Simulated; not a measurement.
# S4Br4Sb4, a composed functional: a self-consistent calculation at fixed positions

Program: an electronic-structure code (development build), plane waves with its own PAW datasets. The cell is strained, with displaced atoms. It was generated, and needn't be a real material.

## Input

Lengths are in Å, energies in eV and positions fractional. Keys for the starting density, mixing and convergence are left out.

```yaml
crystal:
  lattice:
    - [8.231246, -0.006074, -0.170332]
    - [-0.007186, 9.662841, 0.276873]
    - [-0.08205, 0.112747, 3.98233]
  atoms:
    - { symbol: S, position: [0.84328, 0.072507, 0.223719] }
    - { symbol: S, position: [0.18865, 0.923935, 0.717619] }
    - { symbol: S, position: [0.322705, 0.443451, 0.287514] }
    - { symbol: S, position: [0.679411, 0.533315, 0.800898] }
    - { symbol: Br, position: [0.525832, 0.826793, 0.229925] }
    - { symbol: Br, position: [0.459943, 0.174563, 0.73056] }
    - { symbol: Br, position: [0.029399, 0.668483, 0.265268] }
    - { symbol: Br, position: [0.97701, 0.326279, 0.739677] }
    - { symbol: Sb, position: [0.117033, 0.146839, 0.260695] }
    - { symbol: Sb, position: [0.904171, 0.873299, 0.753936] }
    - { symbol: Sb, position: [0.641556, 0.37038, 0.270052] }
    - { symbol: Sb, position: [0.342505, 0.671158, 0.768301] }
kpoints:
  mp_grid: { grid: [3, 2, 5], shift: [0.0, 0.5, 0.0] }
magnetization:
  spin_polarized: false
scf:
  occupations: { method: fermi_dirac, width: 0.0786 }
  lower_state_search: "off"
hamiltonian:
  pseudopotentials: { kind: paw }
  xc: { exchange: { rpw86: 0.8, b88: 0.2 }, correlation: pbe }
basis:
  ecutwfc: 420
```

## Result

- Free energy: -41028.0497 eV per cell, -3419.0041 eV per atom (its zero depends on the PAW datasets)
- Energy extrapolated to zero smearing: -41028.0493 eV per cell
- Valence electrons: 112
- k-points at the start of the run: 15
- Spin: not polarised

Electrons near each atom are the smooth valence density's integral over a sphere (radii in Å: S 1.32, Br 1.40, Sb 1.40). The spheres may overlap, only waves up to 11 Å⁻¹ are summed, and the values aren't ionic charges.

| Atom | Electrons |
|---|---|
| S 1 | 5.31 |
| S 2 | 5.34 |
| S 3 | 5.12 |
| S 4 | 5.29 |
| Br 5 | 6.02 |
| Br 6 | 6.02 |
| Br 7 | 6.03 |
| Br 8 | 6.03 |
| Sb 9 | 12.89 |
| Sb 10 | 12.90 |
| Sb 11 | 12.90 |
| Sb 12 | 12.72 |

Long-wave Fourier components of the smooth valence density, as its integral over the cell times exp(-iG·r), in electrons:

| h k l | d, Å | Re | Im |
|---|---|---|---|
| 0 1 0 | 9.651 | 1.02 | 0.12 |
| 1 0 0 | 8.226 | 5.51 | -3.51 |
| 1 1 0 | 6.261 | 25.3 | -2.97 |
| 1 -1 0 | 6.260 | 14.1 | -2.06 |
| 0 2 0 | 4.826 | -9.06 | 3.36 |
| 1 2 0 | 4.163 | -21.6 | 5.23 |
| 1 -2 0 | 4.162 | 23.3 | 8.76 |
| 2 0 0 | 4.113 | 5.54 | 0.02 |
| 0 0 1 | 3.975 | -1.05 | -0.04 |
| 2 1 0 | 3.784 | -14.1 | 3.80 |
| 2 -1 0 | 3.783 | 28.5 | 4.62 |
| 0 1 1 | 3.751 | -22.9 | 6.45 |
| 1 0 -1 | 3.638 | -4.72 | 0.45 |
| 0 1 -1 | 3.604 | 22.5 | 0.34 |

This state isn't known to be the ground state.
